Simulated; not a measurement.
# TeClRh3S3, r2SCANh: a self-consistent calculation at fixed positions

Program: an electronic-structure code (development build), plane waves with its own PAW datasets. The cell is a known structure type with other elements put in, at an estimated volume. It was generated, and needn't be a real material.

## Input

Lengths are in Å, energies in eV and positions fractional. Keys for the starting density, mixing and convergence are left out.

```yaml
crystal:
  lattice:
    - [3.706807, 2.140126, 3.492302]
    - [-3.706807, 2.140126, 3.492302]
    - [0.0, -4.280252, 3.492302]
  atoms:
    - { symbol: Te, position: [0.25, 0.25, 0.25] }
    - { symbol: Cl, position: [0.5691, 0.5691, 0.5691] }
    - { symbol: Rh, position: [0.7684, 0.1991, 0.7684] }
    - { symbol: Rh, position: [0.7684, 0.7684, 0.1991] }
    - { symbol: Rh, position: [0.1991, 0.7684, 0.7684] }
    - { symbol: S, position: [0.9734, 0.4641, 0.9734] }
    - { symbol: S, position: [0.9734, 0.9734, 0.4641] }
    - { symbol: S, position: [0.4641, 0.9734, 0.9734] }
kpoints:
  mp_grid: { grid: [2, 2, 2], shift: [0, 0, 0] }
magnetization:
  spin_polarized: false
scf:
  occupations: { method: fermi_dirac, width: 0.0381 }
hamiltonian:
  pseudopotentials: { kind: paw }
  xc: r2scanh
basis:
  ecutwfc: 500
```

## Result

The hybrid ran on the mesh above. Its free energy and density were then corrected to a 4×4×4 mesh, by adding the change that an r2SCAN run showed between the two meshes.

- Free energy: -30039.3135 eV per cell, -3754.9142 eV per atom (its zero depends on the PAW datasets)
- Valence electrons: 92
- k-points at the start of the run: 4
- Spin: not polarised

Electrons near each atom are the smooth valence density's integral over a sphere (radii in Å: Te 1.40, Cl 1.28, Rh 1.40, S 1.32). The spheres may overlap, only waves up to 11 Å⁻¹ are summed, and the values aren't ionic charges.

| Atom | Electrons |
|---|---|
| Te 1 | 14.12 |
| Cl 2 | 6.30 |
| Rh 3 | 16.30 |
| Rh 4 | 16.30 |
| Rh 5 | 16.30 |
| S 6 | 5.56 |
| S 7 | 5.56 |
| S 8 | 5.56 |

Long-wave Fourier components of the smooth valence density, as its integral over the cell times exp(-iG·r), in electrons:

| h k l | d, Å | Re | Im |
|---|---|---|---|
| 0 1 0 | 5.474 | 7.48 | 4.91 |
| 1 0 0 | 5.474 | 7.48 | 4.91 |
| 0 0 1 | 5.474 | 7.48 | 4.91 |
| 1 1 0 | 4.059 | 1.11 | 3.04 |
| 0 1 1 | 4.059 | 1.11 | 3.04 |
| 1 0 1 | 4.059 | 1.11 | 3.04 |
| 0 1 -1 | 3.707 | 1.77 | 0.00 |
| 1 0 -1 | 3.707 | 1.77 | 0.00 |
| 1 -1 0 | 3.707 | 1.77 | 0.00 |
| 1 1 1 | 3.492 | -12.4 | 45.0 |
| 1 1 -1 | 3.069 | -9.90 | -39.4 |
| 1 -1 1 | 3.069 | -9.90 | -39.4 |
| 1 -1 -1 | 3.069 | -9.90 | 39.4 |
| 0 2 0 | 2.737 | -27.8 | -1.37 |

This state isn't known to be the ground state.
